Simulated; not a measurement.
# CrRb2F6, r2SCAN: a self-consistent calculation at fixed positions

Program: an electronic-structure code (development build), plane waves with its own PAW datasets. The cell is a slab in vacuum. It was generated, and needn't be a real material.

## Input

Lengths are in Å, energies in eV and positions fractional. Keys for the starting density, mixing and convergence are left out.

```yaml
crystal:
  lattice:
    - [5.744958, 0.0, 0.0]
    - [0.236233, 6.129804, 0.0]
    - [0.0, 0.0, 16.956974]
  atoms:
    - { symbol: Cr, position: [0.896165, 0.8966, 0.052414] }
    - { symbol: Rb, position: [0.893449, 0.382929, 0.179722] }
    - { symbol: Rb, position: [0.384659, 0.881555, 0.183181] }
    - { symbol: F, position: [0.880969, 0.876315, 0.154968] }
    - { symbol: F, position: [0.094301, 0.088071, 0.051898] }
    - { symbol: F, position: [0.386615, 0.381167, 0.204668] }
    - { symbol: F, position: [0.696235, 0.69738, 0.052482] }
    - { symbol: F, position: [0.697075, 0.098927, 0.053702] }
    - { symbol: F, position: [0.094697, 0.693494, 0.050888] }
kpoints:
  mp_grid: { grid: [3, 3, 1], shift: [0.5, 0.5, 0.0] }
magnetization:
  spin_polarized: true
scf:
  occupations: { method: fermi_dirac }
hamiltonian:
  pseudopotentials: { kind: paw }
  xc: r2scan
basis:
  ecutwfc: 500
```

## Result

- Free energy: -14802.9709 eV per cell, -1644.7745 eV per atom (its zero depends on the PAW datasets)
- Energy extrapolated to zero smearing: -14802.9698 eV per cell
- Valence electrons: 74
- k-points at the start of the run: 5
- Spin: collinear
- Total spin moment of the cell: about 2.0 μB

Electrons near each atom are the smooth valence density's integral over a sphere (radii in Å: Cr 1.40, Rb 1.40, F 0.96). The spheres may overlap, only waves up to 11 Å⁻¹ are summed, and the values aren't ionic charges. The spin moments are the program's own, from other spheres that don't overlap.

| Atom | Electrons | Spin moment, μB |
|---|---|---|
| Cr 1 | 17.20 | 1.42 |
| Rb 2 | 7.44 | 0.00 |
| Rb 3 | 7.44 | 0.00 |
| F 4 | 6.79 | 0.03 |
| F 5 | 6.82 | 0.03 |
| F 6 | 6.67 | 0.00 |
| F 7 | 6.80 | 0.03 |
| F 8 | 6.83 | 0.03 |
| F 9 | 6.83 | 0.03 |

Long-wave Fourier components of the smooth valence density, as the integral over the cell of the density times exp(-iG·r), in electrons:

| h k l | d, Å | Re | Im |
|---|---|---|---|
| 0 0 1 | 16.957 | 52.6 | -41.7 |
| 0 0 2 | 8.479 | 13.3 | -46.9 |
| 0 1 0 | 6.130 | 15.7 | 12.4 |
| 0 1 1 | 5.765 | 19.6 | 8.64 |
| 0 1 -1 | 5.765 | 12.9 | 17.2 |
| 1 0 0 | 5.741 | 15.8 | 12.0 |
| 0 0 3 | 5.652 | -3.73 | -25.3 |
| 1 0 1 | 5.438 | 19.6 | 8.46 |
| 1 0 -1 | 5.438 | 13.3 | 16.9 |
| 0 1 2 | 4.968 | 23.4 | 0.41 |
| 0 1 -2 | 4.968 | 5.55 | 22.7 |
| 1 0 2 | 4.754 | 23.8 | 0.23 |
| 1 0 -2 | 4.754 | 5.66 | 22.9 |
| 1 1 0 | 4.273 | 3.25 | 14.1 |

This state isn't known to be the ground state.
